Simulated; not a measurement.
# Se2K4SnB2O6Mg, PBE: a self-consistent calculation at fixed positions

Program: an electronic-structure code (development build), plane waves with its own PAW datasets. The cell is a stack of two films. It was generated, and needn't be a real material.

## Input

Lengths are in Å, energies in eV and positions fractional. Keys for the starting density, mixing and convergence are left out.

```yaml
crystal:
  lattice:
    - [5.209226, 0.006078, 0.009342]
    - [2.609876, 4.454499, -0.003893]
    - [0.027927, -0.029562, 15.466067]
  atoms:
    - { symbol: Se, position: [0.105734, 0.595856, 0.158146] }
    - { symbol: Se, position: [0.473515, 0.891472, 0.50156] }
    - { symbol: K, position: [0.47494, 0.863182, 0.257665] }
    - { symbol: K, position: [0.786065, 0.227488, 0.586733] }
    - { symbol: K, position: [0.761124, 0.277735, 0.088113] }
    - { symbol: K, position: [0.177613, 0.526571, 0.430258] }
    - { symbol: Sn, position: [0.928144, 0.361244, 0.814536] }
    - { symbol: B, position: [0.541563, 0.046818, 0.913556] }
    - { symbol: B, position: [0.24963, 0.734032, 0.735787] }
    - { symbol: O, position: [0.8802, 0.760699, 0.889302] }
    - { symbol: O, position: [0.597133, 0.31546, 0.888594] }
    - { symbol: O, position: [0.294632, 0.034349, 0.875956] }
    - { symbol: O, position: [0.0183, 0.972243, 0.745281] }
    - { symbol: O, position: [0.269026, 0.432626, 0.748953] }
    - { symbol: O, position: [0.523262, 0.727276, 0.74834] }
    - { symbol: Mg, position: [0.285008, 0.678699, 0.958147] }
kpoints:
  mp_grid: { grid: [4, 4, 2], shift: [0.0, 0.5, 0.0] }
magnetization:
  spin_polarized: false
scf:
  occupations: { method: gaussian, width: 0.0883 }
  lower_state_search: "off"
hamiltonian:
  pseudopotentials: { kind: paw }
  xc: pbe
basis:
  ecutwfc: 420
```

## Result

- Free energy: -28759.6144 eV per cell, -1797.4759 eV per atom (its zero depends on the PAW datasets)
- Energy extrapolated to zero smearing: -28759.6050 eV per cell
- Valence electrons: 134
- k-points at the start of the run: 16
- Spin: not polarised

Electrons near each atom are the smooth valence density's integral over a sphere (radii in Å: Se 1.40, K 1.40, Sn 1.40, B 1.15, O 0.95, Mg 1.40). The spheres may overlap, only waves up to 11 Å⁻¹ are summed, and the values aren't ionic charges.

| Atom | Electrons |
|---|---|
| Se 1 | 14.95 |
| Se 2 | 14.95 |
| K 3 | 7.83 |
| K 4 | 7.84 |
| K 5 | 7.88 |
| K 6 | 7.87 |
| Sn 7 | 12.25 |
| B 8 | 3.54 |
| B 9 | 5.44 |
| O 10 | 5.59 |
| O 11 | 5.68 |
| O 12 | 5.78 |
| O 13 | 6.01 |
| O 14 | 5.65 |
| O 15 | 5.72 |
| Mg 16 | 8.92 |

Long-wave Fourier components of the smooth valence density, as its integral over the cell times exp(-iG·r), in electrons:

| h k l | d, Å | Re | Im |
|---|---|---|---|
| 0 0 1 | 15.466 | 14.4 | 23.7 |
| 0 0 2 | 7.733 | -3.95 | 10.6 |
| 0 0 3 | 5.155 | -41.6 | -2.85 |
| 1 1 0 | 4.501 | 2.56 | -3.27 |
| 1 0 0 | 4.492 | -1.25 | -12.8 |
| 0 1 0 | 4.451 | -8.52 | 13.3 |
| 1 1 1 | 4.323 | 26.2 | 22.3 |
| 1 1 -1 | 4.320 | -1.58 | 0.55 |
| 1 0 1 | 4.319 | 8.33 | 1.37 |
| 1 0 -1 | 4.308 | 21.1 | -2.45 |
| 0 1 -1 | 4.282 | -26.6 | -7.30 |
| 0 1 1 | 4.273 | -2.90 | 2.07 |
| 1 0 2 | 3.892 | -9.03 | -4.63 |
| 1 1 2 | 3.892 | 11.4 | -6.95 |

This state isn't known to be the ground state.
